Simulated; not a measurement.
# In2Br6, B3LYP5: a self-consistent calculation at fixed positions

Program: an electronic-structure code (development build), plane waves with its own PAW datasets. The cell is a known structure type with other elements put in, at an estimated volume. It was generated, and needn't be a real material.

## Input

Lengths are in Å, energies in eV and positions fractional. Keys for the starting density, mixing and convergence are left out.

```yaml
crystal:
  lattice:
    - [6.925826, 0.0, 0.0]
    - [-3.462913, 5.997945, 0.0]
    - [-3.462913, 1.999315, 6.134969]
  atoms:
    - { symbol: In, position: [0.0, 0.0, 0.0] }
    - { symbol: In, position: [0.5, 0.5, 0.5] }
    - { symbol: Br, position: [0.8584, 0.75, 0.75] }
    - { symbol: Br, position: [0.25, 0.3584, 0.75] }
    - { symbol: Br, position: [0.6416, 0.1416, 0.75] }
    - { symbol: Br, position: [0.1416, 0.25, 0.25] }
    - { symbol: Br, position: [0.75, 0.6416, 0.25] }
    - { symbol: Br, position: [0.3584, 0.8584, 0.25] }
kpoints:
  mp_grid: { grid: [2, 2, 2], shift: [0, 0, 0] }
magnetization:
  spin_polarized: false
scf:
  occupations: { method: fermi_dirac }
hamiltonian:
  pseudopotentials: { kind: paw }
  xc: b3lyp5
basis:
  ecutwfc: 420
```

## Result

The hybrid ran on the mesh above. Its free energy and density were then corrected to a 3×3×3 mesh, by adding the change that a BLYP run showed between the two meshes.

- Free energy: -27959.7127 eV per cell, -3494.9641 eV per atom (its zero depends on the PAW datasets)
- Valence electrons: 68
- k-points at the start of the run: 4
- Spin: not polarised

Electrons near each atom are the smooth valence density's integral over a sphere (radii in Å: In 1.40, Br 1.40). The spheres may overlap, only waves up to 11 Å⁻¹ are summed, and the values aren't ionic charges.

| Atom | Electrons |
|---|---|
| In 1 | 11.38 |
| In 2 | 11.38 |
| Br 3 | 6.14 |
| Br 4 | 6.14 |
| Br 5 | 6.14 |
| Br 6 | 6.14 |
| Br 7 | 6.14 |
| Br 8 | 6.14 |

Long-wave Fourier components of the smooth valence density, as the integral over the cell of the density times exp(-iG·r), in electrons:

| h k l | d, Å | Re | Im |
|---|---|---|---|
| 0 1 1 | 5.025 | 25.8 | 0.00 |
| 1 0 -1 | 5.025 | 25.8 | 0.00 |
| 1 -1 0 | 5.025 | 25.8 | 0.00 |
| 0 1 -1 | 3.651 | 12.8 | 0.00 |
| 1 0 1 | 3.651 | 12.8 | 0.00 |
| 1 -1 -2 | 3.651 | 12.8 | 0.00 |
| 1 1 0 | 3.463 | 6.97 | 0.00 |
| 1 -2 -1 | 3.463 | 6.97 | 0.00 |
| 2 -1 -1 | 3.463 | 6.97 | 0.00 |
| 0 0 2 | 3.067 | -2.65 | 0.00 |
| 1 1 1 | 3.016 | -12.9 | 0.00 |
| 1 1 -1 | 3.016 | 12.9 | 0.00 |
| 1 -2 0 | 3.016 | -12.9 | 0.00 |
| 1 -2 -2 | 3.016 | 12.9 | 0.00 |

This state isn't known to be the ground state.
